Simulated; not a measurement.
# LaMn, r2SCAN: a self-consistent calculation at fixed positions

Program: an electronic-structure code (development build), plane waves with its own PAW datasets. The cell is a known structure type with other elements put in, at an estimated volume. It was generated, and needn't be a real material.

## Input

Lengths are in Å, energies in eV and positions fractional. Keys for the starting density, mixing and convergence are left out.

```yaml
crystal:
  lattice:
    - [0.0, 2.809047, 2.809047]
    - [2.809047, 0.0, 2.809047]
    - [2.809047, 2.809047, 0.0]
  atoms:
    - { symbol: La, position: [0.0, 0.0, 0.0] }
    - { symbol: Mn, position: [0.5, 0.5, 0.5] }
kpoints:
  mp_grid: { grid: [6, 6, 6], shift: [0.0, 0.0, 0.0] }
magnetization:
  spin_polarized: false
scf:
  occupations: { method: fermi_dirac }
  lower_state_search: "off"
hamiltonian:
  pseudopotentials: { kind: paw }
  xc: r2scan
basis:
  ecutwfc: 500
```

## Result

- Free energy: -10165.6375 eV per cell, -5082.8187 eV per atom (its zero depends on the PAW datasets)
- Energy extrapolated to zero smearing: -10165.5345 eV per cell
- Valence electrons: 26
- k-points at the start of the run: 16
- Spin: not polarised

Electrons near each atom are the smooth valence density's integral over a sphere (radii in Å: La 1.40, Mn 1.40). The spheres may overlap, only waves up to 11 Å⁻¹ are summed, and the values aren't ionic charges.

| Atom | Electrons |
|---|---|
| La 1 | 8.50 |
| Mn 2 | 14.56 |

Long-wave Fourier components of the smooth valence density, as its integral over the cell times exp(-iG·r), in electrons:

| h k l | d, Å | Re | Im |
|---|---|---|---|
| 0 0 1 | 3.244 | -6.39 | 0.00 |
| 0 1 0 | 3.244 | -6.39 | 0.00 |
| 1 0 0 | 3.244 | -6.39 | 0.00 |
| 1 1 1 | 3.244 | -6.39 | 0.00 |
| 0 1 1 | 2.809 | 13.5 | 0.00 |
| 1 0 1 | 2.809 | 13.5 | 0.00 |
| 1 1 0 | 2.809 | 13.5 | 0.00 |
| 0 1 -1 | 1.986 | 8.80 | 0.00 |
| 1 0 -1 | 1.986 | 8.80 | 0.00 |
| 1 1 2 | 1.986 | 8.80 | 0.00 |
| 1 2 1 | 1.986 | 8.80 | 0.00 |
| 1 -1 0 | 1.986 | 8.80 | 0.00 |
| 2 1 1 | 1.986 | 8.80 | 0.00 |
| 0 1 2 | 1.694 | -5.69 | 0.00 |

This state isn't known to be the ground state.
